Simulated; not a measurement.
# Sc3Ag3Sn3, r2SCAN: a self-consistent calculation at fixed positions

Program: an electronic-structure code (development build), plane waves with its own PAW datasets. The cell is strained, with displaced atoms. It was generated, and needn't be a real material.

## Input

Lengths are in Å, energies in eV and positions fractional. Keys for the starting density, mixing and convergence are left out.

```yaml
crystal:
  lattice:
    - [3.574325, 6.158056, 0.012669]
    - [-3.509705, 6.120748, 0.00491]
    - [0.004754, 0.006218, 4.400048]
  atoms:
    - { symbol: Sc, position: [0.529192, 0.466944, 0.407194] }
    - { symbol: Sc, position: [0.406011, 0.004595, 0.569185] }
    - { symbol: Sc, position: [0.951602, 0.567868, 0.420846] }
    - { symbol: Ag, position: [0.262898, 0.750333, 0.017685] }
    - { symbol: Ag, position: [0.762513, 0.995472, 0.045705] }
    - { symbol: Ag, position: [0.973799, 0.229918, 0.925977] }
    - { symbol: Sn, position: [0.666217, 0.692211, 0.941541] }
    - { symbol: Sn, position: [0.346038, 0.328585, 0.977652] }
    - { symbol: Sn, position: [0.936633, 0.031011, 0.454178] }
kpoints:
  mp_grid: { grid: [3, 3, 4], shift: [0.0, 0.0, 0.5] }
magnetization:
  spin_polarized: false
scf:
  occupations: { method: gaussian, width: 0.0244 }
  lower_state_search: "off"
hamiltonian:
  pseudopotentials: { kind: paw }
  xc: r2scan
basis:
  ecutwfc: 500
```

## Result

- Free energy: -47351.0993 eV per cell, -5261.2333 eV per atom (its zero depends on the PAW datasets)
- Energy extrapolated to zero smearing: -47351.0991 eV per cell
- Valence electrons: 132
- k-points at the start of the run: 18
- Spin: not polarised

Electrons near each atom are the smooth valence density's integral over a sphere (radii in Å: Sc 1.40, Ag 1.40, Sn 1.40). The spheres may overlap, only waves up to 11 Å⁻¹ are summed, and the values aren't ionic charges.

| Atom | Electrons |
|---|---|
| Sc 1 | 9.50 |
| Sc 2 | 9.47 |
| Sc 3 | 9.41 |
| Ag 4 | 18.22 |
| Ag 5 | 18.50 |
| Ag 6 | 18.22 |
| Sn 7 | 12.64 |
| Sn 8 | 12.50 |
| Sn 9 | 12.62 |

Long-wave Fourier components of the smooth valence density, as the integral over the cell of the density times exp(-iG·r), in electrons:

| h k l | d, Å | Re | Im |
|---|---|---|---|
| 1 0 0 | 6.164 | 6.97 | 7.27 |
| 1 1 0 | 6.139 | 13.6 | -0.55 |
| 0 1 0 | 6.108 | 12.7 | 0.59 |
| 0 0 1 | 4.400 | 33.2 | -1.82 |
| 1 0 1 | 3.587 | 3.72 | -2.13 |
| 1 1 1 | 3.581 | 19.6 | -6.02 |
| 1 0 -1 | 3.576 | -4.39 | -0.64 |
| 1 1 -1 | 3.572 | -8.65 | 10.9 |
| 0 1 -1 | 3.571 | -2.32 | -0.01 |
| 0 1 1 | 3.569 | 10.0 | 4.91 |
| 2 1 0 | 3.560 | 5.11 | -15.8 |
| 1 -1 0 | 3.542 | 8.77 | 23.2 |
| 1 2 0 | 3.528 | 9.22 | 10.3 |
| 2 0 0 | 3.082 | -0.96 | 22.2 |

This state isn't known to be the ground state.
